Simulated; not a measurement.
# SiYCo2O5, PBE +U: a self-consistent calculation at fixed positions

Program: an electronic-structure code (development build), plane waves with its own PAW datasets. The cell is a known structure type with other elements put in, then strained and with its atoms displaced. It was generated, and needn't be a real material.

## Input

Lengths are in Å, energies in eV and positions fractional. Keys for the starting density, mixing and convergence are left out.

```yaml
crystal:
  lattice:
    - [3.583368, -0.000596, 0.000122]
    - [-0.000596, 3.583965, 1.8e-05]
    - [0.000235, 3.4e-05, 6.90635]
  atoms:
    - { symbol: Si, position: [0.935573, 0.011033, 0.000945], spin: 0.0 }
    - { symbol: "Y", position: [0.949231, 0.966546, 0.517191], spin: 0.0 }
    - { symbol: Co, position: [0.487972, 0.531637, 0.283371], spin: 3.0 }
    - { symbol: Co, position: [0.449046, 0.540491, 0.764916], spin: -3.0 }
    - { symbol: O, position: [0.502895, 0.417742, 0.996748], spin: 0.0 }
    - { symbol: O, position: [0.98036, 0.514284, 0.305601], spin: 0.0 }
    - { symbol: O, position: [0.540705, 0.012821, 0.314553], spin: 0.0 }
    - { symbol: O, position: [0.964681, 0.467914, 0.668749], spin: 0.0 }
    - { symbol: O, position: [0.462552, 0.003948, 0.69468], spin: 0.0 }
kpoints:
  mp_grid: { grid: [5, 5, 3], shift: [0.5, 0.5, 0.0] }
magnetization:
  spin_polarized: true
scf:
  occupations: { method: fermi_dirac }
hamiltonian:
  pseudopotentials: { kind: paw }
  xc: pbe
  hubbard:
    projectors: all-electron-ortho-atomic
    sites: [{ species: Co, l: d, u_eff: 3.58 }]
basis:
  ecutwfc: 420
```

## Result

- Free energy: -17566.4531 eV per cell, -1951.8281 eV per atom (its zero depends on the PAW datasets)
- Energy extrapolated to zero smearing: -17566.4309 eV per cell
- Valence electrons: 79
- k-points at the start of the run: 38
- Spin: collinear
- Total spin moment of the cell: about -0.2 μB

Electrons near each atom are the smooth valence density's integral over a sphere (radii in Å: Si 1.40, Y 1.40, Co 1.39, O 0.95). The spheres may overlap, only waves up to 11 Å⁻¹ are summed, and the values aren't ionic charges. The spin moments are the program's own, from other spheres that don't overlap.

| Atom | Electrons | Spin moment, μB |
|---|---|---|
| Si 1 | 2.70 | 0.00 |
| Y 2 | 9.78 | 0.00 |
| Co 3 | 18.29 | 1.86 |
| Co 4 | 18.52 | -1.90 |
| O 5 | 5.78 | -0.03 |
| O 6 | 5.85 | 0.04 |
| O 7 | 5.89 | 0.04 |
| O 8 | 5.87 | -0.05 |
| O 9 | 5.88 | -0.02 |

Long-wave Fourier components of the smooth valence density, as its integral over the cell times exp(-iG·r), in electrons:

| h k l | d, Å | Re | Im |
|---|---|---|---|
| 0 0 1 | 6.906 | -11.3 | 1.14 |
| 0 1 0 | 3.584 | -22.7 | 3.86 |
| 1 0 0 | 3.583 | -23.5 | -0.83 |
| 0 0 2 | 3.453 | -26.3 | 6.08 |
| 0 1 1 | 3.181 | -6.52 | -2.28 |
| 0 1 -1 | 3.181 | -6.82 | -4.18 |
| 1 0 1 | 3.181 | -3.40 | -1.93 |
| 1 0 -1 | 3.181 | -12.7 | -2.68 |
| 1 -1 0 | 2.534 | 12.9 | 6.57 |
| 1 1 0 | 2.534 | 15.0 | 2.31 |
| 0 1 2 | 2.487 | 19.2 | -11.8 |
| 0 1 -2 | 2.487 | 23.1 | 1.00 |
| 1 0 2 | 2.487 | 22.1 | -3.66 |
| 1 0 -2 | 2.486 | 21.3 | 13.6 |

This state isn't known to be the ground state.
